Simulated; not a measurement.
# Sc4Au4Si4, a composed functional: a self-consistent calculation at fixed positions

Program: an electronic-structure code (development build), plane waves with its own PAW datasets. The cell is a slab in vacuum. It was generated, and needn't be a real material.

## Input

Lengths are in Å, energies in eV and positions fractional. Keys for the starting density, mixing and convergence are left out.

```yaml
crystal:
  lattice:
    - [4.275357, 0.0, 0.0]
    - [-2.098196, 3.551005, 0.0]
    - [0.0, 0.0, 28.91826295]
  atoms:
    - { symbol: Sc, position: [0.94509, 0.986306, 0.2939319] }
    - { symbol: Sc, position: [0.039269, 0.097805, 0.52153507] }
    - { symbol: Au, position: [0.772659, 0.411863, 0.451161] }
    - { symbol: Au, position: [0.744254, 0.507226, 0.67621525] }
    - { symbol: Au, position: [0.679456, 0.46506, 0.35945745] }
    - { symbol: Au, position: [0.672698, 0.456424, 0.57472561] }
    - { symbol: Sc, position: [0.039453, 0.045989, 0.39848203] }
    - { symbol: Sc, position: [0.124042, 0.167405, 0.63215193] }
    - { symbol: Si, position: [0.402906, 0.668628, 0.47588121] }
    - { symbol: Si, position: [0.495373, 0.828447, 0.7060681] }
    - { symbol: Si, position: [0.323604, 0.724656, 0.32112575] }
    - { symbol: Si, position: [0.352773, 0.766344, 0.56246345] }
kpoints:
  mp_grid: { grid: [5, 5, 1], shift: [0.5, 0.5, 0.0] }
magnetization:
  spin_polarized: false
scf:
  occupations: { method: gaussian, width: 0.0169 }
  lower_state_search: "off"
hamiltonian:
  pseudopotentials: { kind: paw }
  xc: { exchange: { rpw86: 0.19, b88: 0.81 }, correlation: pbe }
efield:
  axis: 3
  dipole_correction: true
basis:
  ecutwfc: 420
```

## Result

- Free energy: -63929.4200 eV per cell, -5327.4517 eV per atom (its zero depends on the PAW datasets)
- Energy extrapolated to zero smearing: -63929.4180 eV per cell
- Valence electrons: 136
- k-points at the start of the run: 13
- Spin: not polarised

Electrons near each atom are the smooth valence density's integral over a sphere (radii in Å: Sc 1.40, Au 1.40, Si 1.40). The spheres may overlap, only waves up to 11 Å⁻¹ are summed, and the values aren't ionic charges.

| Atom | Electrons |
|---|---|
| Sc 1 | 9.75 |
| Sc 2 | 9.91 |
| Au 3 | 18.18 |
| Au 4 | 18.14 |
| Au 5 | 18.24 |
| Au 6 | 18.27 |
| Sc 7 | 9.86 |
| Sc 8 | 9.68 |
| Si 9 | 3.68 |
| Si 10 | 3.26 |
| Si 11 | 3.59 |
| Si 12 | 3.85 |

Long-wave Fourier components of the smooth valence density, as its integral over the cell times exp(-iG·r), in electrons:

| h k l | d, Å | Re | Im |
|---|---|---|---|
| 0 0 1 | 28.918 | -95.6 | -1.17 |
| 0 0 2 | 14.459 | 15.4 | 0.88 |
| 0 0 3 | 9.639 | 31.1 | -0.71 |
| 0 0 4 | 7.230 | -21.9 | 1.55 |
| 0 0 5 | 5.784 | -4.62 | -0.41 |
| 0 0 6 | 4.820 | 9.00 | -4.31 |
| 0 0 7 | 4.131 | 6.83 | 6.92 |
| 1 0 0 | 3.681 | 10.8 | 41.1 |
| 1 0 1 | 3.651 | -7.05 | -34.8 |
| 1 0 -1 | 3.651 | -7.69 | -22.0 |
| 1 -1 0 | 3.645 | 22.8 | -38.6 |
| 1 -1 1 | 3.616 | -9.36 | 25.7 |
| 1 -1 -1 | 3.616 | -18.1 | 30.3 |
| 0 0 8 | 3.615 | -18.3 | 0.26 |

This state isn't known to be the ground state.
